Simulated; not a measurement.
# Fe2C2O6, PBE +U: a self-consistent calculation at fixed positions

Program: an electronic-structure code (development build), plane waves with its own PAW datasets. The cell is strained, with displaced atoms. It was generated, and needn't be a real material.

## Input

Lengths are in Å, energies in eV and positions fractional. Keys for the starting density, mixing and convergence are left out.

```yaml
crystal:
  lattice:
    - [4.351159, -0.001387, -0.04246]
    - [-2.176781, 3.803789, 0.018727]
    - [-2.218167, 1.265518, 4.402643]
  atoms:
    - { symbol: Fe, position: [0.001511, 0.004903, 0.001104], spin: 4.0 }
    - { symbol: Fe, position: [0.505485, 0.507177, 0.502367], spin: 4.0 }
    - { symbol: C, position: [0.252708, 0.755329, 0.748444] }
    - { symbol: C, position: [0.74886, 0.250444, 0.25182] }
    - { symbol: O, position: [0.527088, 0.746817, 0.748202] }
    - { symbol: O, position: [0.250186, 0.027171, 0.74682] }
    - { symbol: O, position: [0.966995, 0.473019, 0.745491] }
    - { symbol: O, position: [0.474102, 0.252708, 0.25261] }
    - { symbol: O, position: [0.75088, 0.977078, 0.251791] }
    - { symbol: O, position: [0.029689, 0.529099, 0.247263] }
kpoints:
  mp_grid: { grid: [5, 5, 4], shift: [0.5, 0.0, 0.0] }
magnetization:
  spin_polarized: true
scf:
  occupations: { method: fermi_dirac }
hamiltonian:
  pseudopotentials: { kind: paw }
  xc: pbe
  hubbard:
    projectors: all-electron-ortho-atomic
    sites:
      - { species: Fe, l: d, u_eff: 5.12 }
      - { species: O, l: p, u_eff: 0.0 }
    v: [{ species: [Fe, O], l: [d, p], v: 0.21, r_cut: 2.25 }]
total_charge: 2
basis:
  ecutwfc: 420
```

## Result

- Free energy: -12884.3056 eV per cell, -1288.4306 eV per atom (its zero depends on the PAW datasets)
- Energy extrapolated to zero smearing: -12884.3056 eV per cell
- Valence electrons: 74
- k-points at the start of the run: 51
- Spin: collinear
- Total spin moment of the cell: about 0.0 μB

Electrons near each atom are the smooth valence density's integral over a sphere (radii in Å: Fe 1.40, C 1.06, O 0.95). The spheres may overlap, only waves up to 11 Å⁻¹ are summed, and the values aren't ionic charges. The spin moments are the program's own, from other spheres that don't overlap.

| Atom | Electrons | Spin moment, μB |
|---|---|---|
| Fe 1 | 16.04 | -3.98 |
| Fe 2 | 16.25 | 3.93 |
| C 3 | 6.80 | 0.00 |
| C 4 | 6.90 | 0.00 |
| O 5 | 6.16 | 0.00 |
| O 6 | 6.17 | 0.00 |
| O 7 | 6.13 | 0.01 |
| O 8 | 6.17 | 0.00 |
| O 9 | 6.17 | 0.00 |
| O 10 | 6.14 | 0.00 |

Long-wave Fourier components of the smooth valence density, as its integral over the cell times exp(-iG·r), in electrons:

| h k l | d, Å | Re | Im |
|---|---|---|---|
| 0 0 1 | 4.382 | -0.43 | 0.09 |
| 0 1 0 | 3.655 | -0.09 | 0.11 |
| 1 -1 -1 | 3.646 | -0.21 | -0.05 |
| 1 0 0 | 3.612 | -0.08 | 0.45 |
| 1 0 -1 | 3.299 | 13.0 | -0.19 |
| 0 1 1 | 3.290 | 12.5 | -1.03 |
| 1 -1 0 | 3.252 | 12.6 | 0.16 |
| 1 -1 -2 | 2.499 | 28.2 | 0.58 |
| 0 1 -1 | 2.488 | 28.1 | -0.50 |
| 1 0 1 | 2.458 | 27.7 | -0.70 |
| 1 -2 -1 | 2.191 | 11.4 | 1.14 |
| 0 0 2 | 2.191 | -5.32 | -0.73 |
| 1 1 0 | 2.190 | 12.1 | -1.14 |
| 1 0 -2 | 2.175 | 0.29 | 0.32 |

This state isn't known to be the ground state.
